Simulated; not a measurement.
# GdGa2, PBE: a self-consistent calculation at fixed positions

Program: an electronic-structure code (development build), plane waves with its own PAW datasets. The cell matches entry 1522685 of the Crystallography Open Database, at 1.049 times its volume per atom.

## Input

Lengths are in Å, energies in eV and positions fractional. Keys for the starting density, mixing and convergence are left out.

```yaml
crystal:
  lattice:
    - [4.291064, 0.0, 0.0]
    - [-2.145532, 3.716175, 0.0]
    - [0.0, 0.0, 4.203678]
  atoms:
    - { symbol: Gd, position: [0.0, 0.0, 0.0] }
    - { symbol: Ga, position: [0.3333, 0.6667, 0.5] }
    - { symbol: Ga, position: [0.6666, 0.3333, 0.5] }
kpoints:
  mp_grid: { grid: [5, 5, 4], shift: [0.0, 0.0, 0.5] }
magnetization:
  spin_polarized: false
scf:
  occupations: { method: fermi_dirac }
  lower_state_search: "off"
hamiltonian:
  pseudopotentials: { kind: paw }
  xc: pbe
basis:
  ecutwfc: 420
```

## Result

- Free energy: -16893.0709 eV per cell, -5631.0236 eV per atom (its zero depends on the PAW datasets)
- Energy extrapolated to zero smearing: -16892.6194 eV per cell
- Valence electrons: 44
- k-points at the start of the run: 18
- Spin: not polarised

Electrons near each atom are the smooth valence density's integral over a sphere (radii in Å: Gd 1.40, Ga 1.40). The spheres may overlap, only waves up to 11 Å⁻¹ are summed, and the values aren't ionic charges.

| Atom | Electrons |
|---|---|
| Gd 1 | 15.81 |
| Ga 2 | 12.26 |
| Ga 3 | 12.26 |

Long-wave Fourier components of the smooth valence density, as its integral over the cell times exp(-iG·r), in electrons:

| h k l | d, Å | Re | Im |
|---|---|---|---|
| 0 0 1 | 4.204 | -7.94 | 0.00 |
| 0 1 0 | 3.716 | 2.16 | 0.00 |
| 1 0 0 | 3.716 | 2.15 | 0.00 |
| 1 -1 0 | 3.716 | 2.15 | 0.00 |
| 0 1 1 | 2.784 | 18.5 | 0.00 |
| 0 1 -1 | 2.784 | 18.5 | 0.00 |
| 1 0 1 | 2.784 | 18.5 | 0.00 |
| 1 0 -1 | 2.784 | 18.5 | 0.00 |
| 1 -1 1 | 2.784 | 18.5 | 0.00 |
| 1 -1 -1 | 2.784 | 18.5 | 0.00 |
| 1 1 0 | 2.146 | 21.9 | 0.00 |
| 1 -2 0 | 2.146 | 21.9 | 0.00 |
| 2 -1 0 | 2.146 | 21.9 | 0.01 |
| 0 0 2 | 2.102 | 21.5 | 0.00 |

This state isn't known to be the ground state.
